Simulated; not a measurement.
# Ba2H2Br2, PBE: a self-consistent calculation at fixed positions

Program: an electronic-structure code (development build), plane waves with its own PAW datasets. The cell is strained, with displaced atoms. It was generated, and needn't be a real material.

## Input

Lengths are in Å, energies in eV and positions fractional. Keys for the starting density, mixing and convergence are left out.

```yaml
crystal:
  lattice:
    - [4.593405, 0.077894, 0.019112]
    - [0.077894, 4.512655, 0.002584]
    - [0.031105, 0.004205, 7.480321]
  atoms:
    - { symbol: Ba, position: [0.009222, 0.465462, 0.187183] }
    - { symbol: Ba, position: [0.584792, 0.968324, 0.796954] }
    - { symbol: H, position: [0.025556, 0.957711, 0.012542] }
    - { symbol: H, position: [0.456328, 0.423523, 0.957588] }
    - { symbol: Br, position: [0.99286, 0.52178, 0.652135] }
    - { symbol: Br, position: [0.537555, 0.99321, 0.280827] }
kpoints:
  mp_grid: { grid: [4, 4, 3], shift: [0.5, 0.0, 0.0] }
magnetization:
  spin_polarized: false
scf:
  occupations: { method: gaussian, width: 0.0177 }
  lower_state_search: "off"
hamiltonian:
  pseudopotentials: { kind: paw }
  xc: pbe
basis:
  ecutwfc: 420
```

## Result

- Free energy: -17505.1549 eV per cell, -2917.5258 eV per atom (its zero depends on the PAW datasets)
- Energy extrapolated to zero smearing: -17505.1549 eV per cell
- Valence electrons: 36
- k-points at the start of the run: 24
- Spin: not polarised

Electrons near each atom are the smooth valence density's integral over a sphere (radii in Å: Ba 1.40, H 0.66, Br 1.40). The spheres may overlap, only waves up to 11 Å⁻¹ are summed, and the values aren't ionic charges.

| Atom | Electrons |
|---|---|
| Ba 1 | 7.35 |
| Ba 2 | 7.37 |
| H 3 | 0.64 |
| H 4 | 0.64 |
| Br 5 | 6.14 |
| Br 6 | 6.13 |

Long-wave Fourier components of the smooth valence density, as the integral over the cell of the density times exp(-iG·r), in electrons:

| h k l | d, Å | Re | Im |
|---|---|---|---|
| 0 0 1 | 7.480 | 2.82 | -0.54 |
| 1 0 0 | 4.591 | 0.96 | 3.64 |
| 0 1 0 | 4.511 | 0.13 | 0.58 |
| 1 0 1 | 3.928 | -2.81 | -1.78 |
| 1 0 -1 | 3.899 | 0.92 | 1.54 |
| 0 1 1 | 3.864 | -0.88 | 0.69 |
| 0 1 -1 | 3.861 | 3.36 | -2.05 |
| 0 0 2 | 3.740 | -10.7 | -2.66 |
| 1 1 0 | 3.274 | -12.8 | 2.33 |
| 1 -1 0 | 3.164 | -11.0 | 3.28 |
| 1 1 1 | 3.007 | 0.04 | 1.06 |
| 1 1 -1 | 2.992 | 2.80 | -0.04 |
| 1 -1 1 | 2.919 | 1.58 | 1.75 |
| 1 0 2 | 2.912 | 0.63 | -10.2 |

This state isn't known to be the ground state.
